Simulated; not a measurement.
# AlO, a composed functional: a self-consistent calculation at fixed positions

Program: an electronic-structure code (development build), plane waves with its own PAW datasets. The system is an isolated atom, molecule or cluster in a periodic box.

## Input

Lengths are in Å, energies in eV and positions fractional. Keys for the starting density, mixing and convergence are left out.

```yaml
crystal:
  lattice:
    - [11.32224, 0.0, 0.0]
    - [0.0, 11.760085, 0.0]
    - [0.0, 0.0, 9.955073]
  atoms:
    - { symbol: Al, position: [0.767966, 0.448331, 0.502702] }
    - { symbol: O, position: [0.924438, 0.394515, 0.528935] }
kpoints:
  mp_grid: { grid: [1, 1, 1], shift: [0.0, 0.0, 0.0] }
magnetization:
  spin_polarized: false
scf:
  occupations: { method: fermi_dirac, width: 0.0937 }
  lower_state_search: "off"
hamiltonian:
  pseudopotentials: { kind: paw }
  xc: { exchange: r2scan, correlation: pbe }
basis:
  ecutwfc: 500
```

## Result

- Free energy: -1103.9219 eV per cell, -551.9609 eV per atom (its zero depends on the PAW datasets)
- Energy extrapolated to zero smearing: -1103.8156 eV per cell
- Valence electrons: 9
- k-points at the start of the run: 1
- Spin: not polarised

Electrons near each atom are the smooth valence density's integral over a sphere (radii in Å: Al 1.40, O 0.95). The spheres may overlap, only waves up to 11 Å⁻¹ are summed, and the values aren't ionic charges.

| Atom | Electrons |
|---|---|
| Al 1 | 1.80 |
| O 2 | 5.42 |

Long-wave Fourier components of the smooth valence density, as its integral over the cell times exp(-iG·r), in electrons:

| h k l | d, Å | Re | Im |
|---|---|---|---|
| 0 1 0 | 11.760 | -7.13 | -4.60 |
| 1 0 0 | 11.322 | 5.84 | 5.07 |
| 0 0 1 | 9.955 | -8.32 | 1.16 |
| 1 1 0 | 8.156 | -2.14 | -7.54 |
| 1 -1 0 | 8.156 | -6.85 | -0.62 |
| 0 1 1 | 7.598 | 7.27 | 3.40 |
| 0 1 -1 | 7.598 | 5.89 | 5.19 |
| 1 0 1 | 7.476 | -6.05 | -3.64 |
| 1 0 -1 | 7.476 | -4.98 | -5.63 |
| 1 1 1 | 6.309 | 3.06 | 6.54 |
| 1 1 -1 | 6.309 | 1.06 | 7.44 |
| 1 -1 1 | 6.309 | 6.25 | -0.63 |
| 1 -1 -1 | 6.309 | 6.60 | 1.54 |
| 0 2 0 | 5.880 | 2.75 | 6.65 |

This state isn't known to be the ground state.
